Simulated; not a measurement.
# Hg3GeS8Cd2, r2SCAN: a self-consistent calculation at fixed positions

Program: an electronic-structure code (development build), plane waves with its own PAW datasets. The cell is a crystal's, with a point defect. It was generated, and needn't be a real material.

## Input

Lengths are in Å, energies in eV and positions fractional. Keys for the starting density, mixing and convergence are left out.

```yaml
crystal:
  lattice:
    - [4.846504, 4.251532, -0.08598]
    - [4.579078, -3.944636, -0.174205]
    - [1.02867, -0.076653, -9.495251]
  atoms:
    - { symbol: Hg, position: [0.683132, 0.346772, 0.501487] }
    - { symbol: Hg, position: [0.160584, 0.831095, 0.495363] }
    - { symbol: Hg, position: [0.528153, 0.579297, 0.984799] }
    - { symbol: Ge, position: [0.116107, 0.468267, 0.252447] }
    - { symbol: S, position: [0.204274, 0.303083, 0.448251] }
    - { symbol: S, position: [0.764885, 0.746063, 0.540151] }
    - { symbol: S, position: [0.298633, 0.272158, 0.059142] }
    - { symbol: S, position: [0.726759, 0.766274, 0.923801] }
    - { symbol: S, position: [0.803723, 0.396715, 0.268649] }
    - { symbol: S, position: [0.60089, 0.220956, 0.755982] }
    - { symbol: S, position: [0.163057, 0.749363, 0.263838] }
    - { symbol: S, position: [0.287053, 0.849292, 0.764477] }
    - { symbol: Cd, position: [0.589257, 0.94432, 0.252037] }
    - { symbol: Cd, position: [0.08513, 0.337125, 0.769948] }
kpoints:
  mp_grid: { grid: [3, 3, 2], shift: [0.5, 0.5, 0.5] }
magnetization:
  spin_polarized: false
scf:
  occupations: { method: gaussian, width: 0.0109 }
  lower_state_search: "off"
hamiltonian:
  pseudopotentials: { kind: paw }
  xc: r2scan
total_charge: 1
basis:
  ecutwfc: 500
```

## Result

- Free energy: -69566.9561 eV per cell, -4969.0683 eV per atom (its zero depends on the PAW datasets)
- Energy extrapolated to zero smearing: -69566.9557 eV per cell
- Valence electrons: 161
- k-points at the start of the run: 9
- Spin: not polarised

Electrons near each atom are the smooth valence density's integral over a sphere (radii in Å: Hg 1.40, Ge 1.40, S 1.32, Cd 1.40). The spheres may overlap, only waves up to 11 Å⁻¹ are summed, and the values aren't ionic charges.

| Atom | Electrons |
|---|---|
| Hg 1 | 18.62 |
| Hg 2 | 18.52 |
| Hg 3 | 19.19 |
| Ge 4 | 14.24 |
| S 5 | 5.36 |
| S 6 | 5.02 |
| S 7 | 5.16 |
| S 8 | 6.21 |
| S 9 | 5.52 |
| S 10 | 4.96 |
| S 11 | 6.01 |
| S 12 | 4.91 |
| Cd 13 | 18.29 |
| Cd 14 | 18.28 |

Long-wave Fourier components of the smooth valence density, as its integral over the cell times exp(-iG·r), in electrons:

| h k l | d, Å | Re | Im |
|---|---|---|---|
| 0 0 1 | 9.461 | -18.0 | -11.8 |
| 1 0 0 | 6.367 | -6.86 | -4.76 |
| 0 1 0 | 5.955 | -23.5 | -0.81 |
| 1 0 1 | 5.473 | -16.3 | 9.44 |
| 0 1 1 | 5.295 | 1.73 | -1.91 |
| 1 0 -1 | 5.110 | -25.3 | -9.47 |
| 0 1 -1 | 4.818 | -25.8 | 11.5 |
| 0 0 2 | 4.731 | -0.08 | 12.6 |
| 1 1 0 | 4.663 | -3.23 | -9.76 |
| 1 1 1 | 4.429 | -3.60 | 4.16 |
| 1 -1 0 | 4.091 | -15.4 | 9.30 |
| 1 1 -1 | 3.974 | -34.2 | -18.6 |
| 1 0 2 | 3.939 | -18.5 | 13.4 |
| 0 1 2 | 3.908 | -12.2 | 12.1 |

This state isn't known to be the ground state.
